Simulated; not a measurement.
# B7Tm4, PBE: a self-consistent calculation at fixed positions

Program: an electronic-structure code (development build), plane waves with its own PAW datasets. The cell is a crystal's, with a point defect. It was generated, and needn't be a real material.

## Input

Lengths are in Å, energies in eV and positions fractional. Keys for the starting density, mixing and convergence are left out.

```yaml
crystal:
  lattice:
    - [4.969844, 2.906624, -0.035206]
    - [-3.25738, 5.716515, 0.050409]
    - [-0.032695, 0.012627, 3.546254]
  atoms:
    - { symbol: B, position: [0.177893, 0.238022, 0.501803] }
    - { symbol: B, position: [0.158602, 0.752844, 0.515483] }
    - { symbol: B, position: [0.661808, 0.000662, 0.511575] }
    - { symbol: B, position: [0.667082, 0.49651, 0.502047] }
    - { symbol: B, position: [0.330117, 0.005766, 0.494078] }
    - { symbol: B, position: [0.335413, 0.490586, 0.51457] }
    - { symbol: B, position: [0.840986, 0.244131, 0.49438] }
    - { symbol: Tm, position: [0.997092, 0.00093, 0.001335] }
    - { symbol: Tm, position: [0.997478, 0.491998, 0.979927] }
    - { symbol: Tm, position: [0.504689, 0.246637, 0.013561] }
    - { symbol: Tm, position: [0.507974, 0.752434, 0.998647] }
kpoints:
  mp_grid: { grid: [3, 3, 5], shift: [0.5, 0.5, 0.0] }
magnetization:
  spin_polarized: false
scf:
  occupations: { method: fermi_dirac }
  lower_state_search: "off"
hamiltonian:
  pseudopotentials: { kind: paw }
  xc: pbe
basis:
  ecutwfc: 420
```

## Result

- Free energy: -52738.2764 eV per cell, -4794.3888 eV per atom (its zero depends on the PAW datasets)
- Energy extrapolated to zero smearing: -52737.6434 eV per cell
- Valence electrons: 113
- k-points at the start of the run: 23
- Spin: not polarised

Electrons near each atom are the smooth valence density's integral over a sphere (radii in Å: B 1.15, Tm 1.40). The spheres may overlap, only waves up to 11 Å⁻¹ are summed, and the values aren't ionic charges.

| Atom | Electrons |
|---|---|
| B 1 | 3.06 |
| B 2 | 2.73 |
| B 3 | 2.83 |
| B 4 | 2.80 |
| B 5 | 3.04 |
| B 6 | 2.91 |
| B 7 | 2.96 |
| Tm 8 | 21.20 |
| Tm 9 | 21.16 |
| Tm 10 | 21.26 |
| Tm 11 | 21.14 |

Long-wave Fourier components of the smooth valence density, as its integral over the cell times exp(-iG·r), in electrons:

| h k l | d, Å | Re | Im |
|---|---|---|---|
| 0 1 0 | 6.578 | 1.14 | -4.11 |
| 1 0 0 | 5.757 | -1.21 | 0.03 |
| 1 1 0 | 4.357 | 0.68 | -1.95 |
| 1 -1 0 | 4.308 | -1.71 | 1.71 |
| 0 0 1 | 3.546 | 56.5 | 1.11 |
| 0 2 0 | 3.289 | 1.64 | 1.09 |
| 0 1 1 | 3.142 | -1.10 | -1.53 |
| 0 1 -1 | 3.101 | 2.12 | 3.05 |
| 1 0 -1 | 3.036 | 0.46 | -0.01 |
| 1 0 1 | 3.002 | 0.72 | 6.03 |
| 2 0 0 | 2.878 | 56.7 | -2.55 |
| 1 2 0 | 2.870 | 56.5 | 1.90 |
| 1 -2 0 | 2.842 | 56.3 | -0.84 |
| 1 -1 -1 | 2.764 | 2.13 | 2.61 |

This state isn't known to be the ground state.
